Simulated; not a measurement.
# ITe2, r2SCAN: a self-consistent calculation at fixed positions

Program: an electronic-structure code (development build), plane waves with its own PAW datasets. The cell is a known structure type with other elements put in, then strained and with its atoms displaced. It was generated, and needn't be a real material.

## Input

Lengths are in Å, energies in eV and positions fractional. Keys for the starting density, mixing and convergence are left out.

```yaml
crystal:
  lattice:
    - [2.195305, 3.78188, 0.004783]
    - [-2.185415, 3.77617, 0.027187]
    - [-0.028466, 0.023452, 5.511436]
  atoms:
    - { symbol: I, position: [0.009058, 0.977239, 0.994216] }
    - { symbol: Te, position: [0.346791, 0.312531, 0.259992] }
    - { symbol: Te, position: [0.675696, 0.658892, 0.749208] }
kpoints:
  mp_grid: { grid: [5, 5, 3], shift: [0.5, 0.5, 0.0] }
magnetization:
  spin_polarized: false
scf:
  occupations: { method: fermi_dirac }
  lower_state_search: "off"
hamiltonian:
  pseudopotentials: { kind: paw }
  xc: r2scan
basis:
  ecutwfc: 500
```

## Result

- Free energy: -21514.5934 eV per cell, -7171.5311 eV per atom (its zero depends on the PAW datasets)
- Energy extrapolated to zero smearing: -21514.5602 eV per cell
- Valence electrons: 49
- k-points at the start of the run: 38
- Spin: not polarised

Electrons near each atom are the smooth valence density's integral over a sphere (radii in Å: I 1.40, Te 1.40). The spheres may overlap, only waves up to 11 Å⁻¹ are summed, and the values aren't ionic charges.

| Atom | Electrons |
|---|---|
| I 1 | 15.11 |
| Te 2 | 14.09 |
| Te 3 | 14.12 |

Long-wave Fourier components of the smooth valence density, as its integral over the cell times exp(-iG·r), in electrons:

| h k l | d, Å | Re | Im |
|---|---|---|---|
| 0 0 1 | 5.511 | 13.1 | 0.52 |
| 1 0 0 | 3.794 | 0.43 | 0.13 |
| 0 1 0 | 3.786 | 1.40 | 0.75 |
| 1 1 0 | 3.779 | 0.12 | 0.79 |
| 0 1 1 | 3.140 | -6.66 | 0.84 |
| 1 0 -1 | 3.132 | 27.4 | -1.69 |
| 1 1 1 | 3.129 | 27.2 | 1.09 |
| 1 0 1 | 3.119 | -5.86 | 1.41 |
| 1 1 -1 | 3.104 | -5.79 | -0.26 |
| 0 1 -1 | 3.101 | 27.5 | 3.14 |
| 0 0 2 | 2.756 | -7.91 | 1.68 |
| 0 1 2 | 2.242 | 14.4 | 1.82 |
| 1 1 2 | 2.236 | 13.8 | 0.96 |
| 1 0 -2 | 2.235 | 13.7 | -1.04 |

This state isn't known to be the ground state.
